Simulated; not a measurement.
# Ga4Pr2, PBE +U: a self-consistent calculation at fixed positions

Program: an electronic-structure code (development build), plane waves with its own PAW datasets. The cell is strained, with displaced atoms. It was generated, and needn't be a real material.

## Input

Lengths are in Å, energies in eV and positions fractional. Keys for the starting density, mixing and convergence are left out.

```yaml
crystal:
  lattice:
    - [6.522434, 3.761615, -0.009183]
    - [-2.173974, 3.761319, 0.002972]
    - [-0.006079, -7.7e-05, 4.351616]
  atoms:
    - { symbol: Ga, position: [0.181415, 0.518577, 0.516966] }
    - { symbol: Ga, position: [0.670982, 0.995976, 0.508994] }
    - { symbol: Ga, position: [0.345032, 0.037022, 0.507012] }
    - { symbol: Ga, position: [0.838682, 0.470133, 0.511277] }
    - { symbol: Pr, position: [0.000665, 0.013969, 0.009878], spin: 2.0 }
    - { symbol: Pr, position: [0.495013, 0.523357, 0.962023], spin: -2.0 }
kpoints:
  mp_grid: { grid: [3, 4, 4], shift: [0.0, 0.0, 0.5] }
magnetization:
  spin_polarized: true
scf:
  occupations: { method: cold, width: 0.2447 }
hamiltonian:
  pseudopotentials: { kind: paw }
  xc: pbe
  hubbard:
    projectors: all-electron-ortho-atomic
    sites: [{ species: Pr, l: f, u: 6.8, j: 0.57 }]
basis:
  ecutwfc: 420
```

## Result

- Free energy: -29004.1392 eV per cell, -4834.0232 eV per atom (its zero depends on the PAW datasets)
- Energy extrapolated to zero smearing: -29004.1404 eV per cell
- Valence electrons: 78
- k-points at the start of the run: 24
- Spin: collinear
- Total spin moment of the cell: about 0.0 μB

Electrons near each atom are the smooth valence density's integral over a sphere (radii in Å: Ga 1.40, Pr 1.40). The spheres may overlap, only waves up to 11 Å⁻¹ are summed, and the values aren't ionic charges. The spin moments are the program's own, from other spheres that don't overlap.

| Atom | Electrons | Spin moment, μB |
|---|---|---|
| Ga 1 | 12.17 | 0.00 |
| Ga 2 | 12.18 | 0.00 |
| Ga 3 | 12.19 | 0.00 |
| Ga 4 | 12.14 | 0.00 |
| Pr 5 | 10.26 | 2.04 |
| Pr 6 | 10.33 | -2.02 |

Long-wave Fourier components of the smooth valence density, as its integral over the cell times exp(-iG·r), in electrons:

| h k l | d, Å | Re | Im |
|---|---|---|---|
| 1 0 0 | 7.529 | -1.12 | -0.49 |
| 0 0 1 | 4.352 | -26.4 | 4.46 |
| 0 1 0 | 4.344 | 0.01 | -2.48 |
| 1 0 -1 | 3.772 | 0.86 | 1.70 |
| 2 0 0 | 3.765 | -5.94 | 2.76 |
| 1 -1 0 | 3.764 | -6.08 | 2.68 |
| 1 0 1 | 3.764 | 1.44 | -2.10 |
| 1 1 0 | 3.761 | -4.98 | 0.64 |
| 0 1 1 | 3.077 | 0.01 | 0.45 |
| 0 1 -1 | 3.072 | 0.29 | 5.24 |
| 2 0 -1 | 2.850 | 27.6 | -1.38 |
| 1 -1 -1 | 2.850 | 28.3 | 1.07 |
| 2 -1 0 | 2.846 | -2.71 | -1.88 |
| 1 1 -1 | 2.846 | 27.1 | -2.68 |

This state isn't known to be the ground state. An open f shell has many self-consistent states, and a run often ends in a higher one.
